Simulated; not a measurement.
# Li4Br4, revPBE: a self-consistent calculation at fixed positions

Program: an electronic-structure code (development build), plane waves with its own PAW datasets. The cell is strained, with displaced atoms. It was generated, and needn't be a real material.

## Input

Lengths are in Å, energies in eV and positions fractional. Keys for the starting density, mixing and convergence are left out.

```yaml
crystal:
  lattice:
    - [-5.420592, 0.00342, 0.005551]
    - [-0.005551, 0.003907, 5.413984]
    - [-2.716491, 5.421044, 2.713675]
  atoms:
    - { symbol: Li, position: [0.014947, 0.019134, 0.99692] }
    - { symbol: Li, position: [0.508124, 0.491046, 0.994774] }
    - { symbol: Li, position: [0.237544, 0.736245, 0.510457] }
    - { symbol: Li, position: [0.73913, 0.251449, 0.497997] }
    - { symbol: Br, position: [0.254472, 0.255882, 0.482296] }
    - { symbol: Br, position: [0.75655, 0.750233, 0.50455] }
    - { symbol: Br, position: [0.989426, 0.513872, 0.993847] }
    - { symbol: Br, position: [0.493731, 0.991186, 0.987408] }
kpoints:
  mp_grid: { grid: [4, 4, 4], shift: [0.0, 0.5, 0.0] }
magnetization:
  spin_polarized: false
scf:
  occupations: { method: fermi_dirac, width: 0.0138 }
  lower_state_search: "off"
hamiltonian:
  pseudopotentials: { kind: paw }
  xc: revpbe
basis:
  ecutwfc: 420
```

## Result

- Free energy: -11983.6993 eV per cell, -1497.9624 eV per atom (its zero depends on the PAW datasets)
- Energy extrapolated to zero smearing: -11983.6993 eV per cell
- Valence electrons: 40
- k-points at the start of the run: 32
- Spin: not polarised

Electrons near each atom are the smooth valence density's integral over a sphere (radii in Å: Li 1.40, Br 1.40). The spheres may overlap, only waves up to 11 Å⁻¹ are summed, and the values aren't ionic charges.

| Atom | Electrons |
|---|---|
| Li 1 | 2.57 |
| Li 2 | 2.63 |
| Li 3 | 2.59 |
| Li 4 | 2.59 |
| Br 5 | 6.17 |
| Br 6 | 6.18 |
| Br 7 | 6.18 |
| Br 8 | 6.17 |

Long-wave Fourier components of the smooth valence density, as its integral over the cell times exp(-iG·r), in electrons:

| h k l | d, Å | Re | Im |
|---|---|---|---|
| 0 0 1 | 5.417 | 0.02 | 0.45 |
| 1 0 1 | 4.850 | -0.64 | -0.20 |
| 0 1 1 | 4.846 | -0.54 | 0.49 |
| 1 0 0 | 4.845 | 0.06 | 0.04 |
| 0 1 0 | 4.840 | -0.41 | 0.31 |
| 1 1 1 | 3.834 | 0.02 | -1.61 |
| 1 -1 0 | 3.827 | 0.04 | -1.03 |
| 1 1 2 | 3.133 | -5.02 | -1.15 |
| 1 1 0 | 3.127 | -5.16 | 0.14 |
| 1 -1 -1 | 3.126 | -5.08 | 0.28 |
| 1 -1 1 | 3.125 | -5.02 | -1.01 |
| 1 0 2 | 3.007 | 0.60 | -0.25 |
| 0 1 2 | 3.006 | 0.76 | 0.30 |
| 1 0 -1 | 3.004 | 0.20 | 0.09 |

This state isn't known to be the ground state.
